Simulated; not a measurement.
# Ni2Se2, a composed functional: a self-consistent calculation at fixed positions

Program: an electronic-structure code (development build), plane waves with its own PAW datasets. The cell is a known structure type with other elements put in, at an estimated volume. It was generated, and needn't be a real material.

## Input

Lengths are in Å, energies in eV and positions fractional. Keys for the starting density, mixing and convergence are left out.

```yaml
crystal:
  lattice:
    - [3.567531, 0.0, 0.0]
    - [-1.783765, 3.089576, 0.0]
    - [0.0, 0.0, 5.305294]
  atoms:
    - { symbol: Ni, position: [0.0, 0.0, 0.0] }
    - { symbol: Ni, position: [0.0, 0.0, 0.5] }
    - { symbol: Se, position: [0.33333, 0.66667, 0.25] }
    - { symbol: Se, position: [0.66666, 0.33333, 0.75] }
kpoints:
  mp_grid: { grid: [6, 6, 4], shift: [0.0, 0.0, 0.0] }
magnetization:
  spin_polarized: false
scf:
  occupations: { method: fermi_dirac, width: 0.0348 }
  lower_state_search: "off"
hamiltonian:
  pseudopotentials: { kind: paw }
  xc: { exchange: { b88: 0.16, rpw86: 0.84 }, correlation: pbe }
basis:
  ecutwfc: 420
```

## Result

- Free energy: -22726.3625 eV per cell, -5681.5906 eV per atom (its zero depends on the PAW datasets)
- Energy extrapolated to zero smearing: -22726.3544 eV per cell
- Valence electrons: 68
- k-points at the start of the run: 21
- Spin: not polarised

Electrons near each atom are the smooth valence density's integral over a sphere (radii in Å: Ni 1.38, Se 1.40). The spheres may overlap, only waves up to 11 Å⁻¹ are summed, and the values aren't ionic charges.

| Atom | Electrons |
|---|---|
| Ni 1 | 17.88 |
| Ni 2 | 17.88 |
| Se 3 | 15.22 |
| Se 4 | 15.22 |

Long-wave Fourier components of the smooth valence density, as its integral over the cell times exp(-iG·r), in electrons:

| h k l | d, Å | Re | Im |
|---|---|---|---|
| 0 1 0 | 3.090 | 16.6 | 0.00 |
| 1 0 0 | 3.090 | 16.6 | 0.00 |
| 1 -1 0 | 3.090 | 16.6 | 0.00 |
| 0 1 1 | 2.670 | 17.4 | 0.00 |
| 0 1 -1 | 2.670 | -17.4 | 0.00 |
| 1 0 1 | 2.670 | -17.4 | 0.00 |
| 1 0 -1 | 2.670 | 17.4 | 0.00 |
| 1 -1 1 | 2.670 | 17.4 | 0.00 |
| 1 -1 -1 | 2.670 | -17.4 | 0.00 |
| 0 0 2 | 2.653 | 5.64 | 0.00 |
| 0 1 2 | 2.013 | 28.9 | 0.00 |
| 0 1 -2 | 2.013 | 28.9 | 0.00 |
| 1 0 2 | 2.013 | 28.9 | 0.00 |
| 1 0 -2 | 2.013 | 28.9 | 0.00 |

This state isn't known to be the ground state.
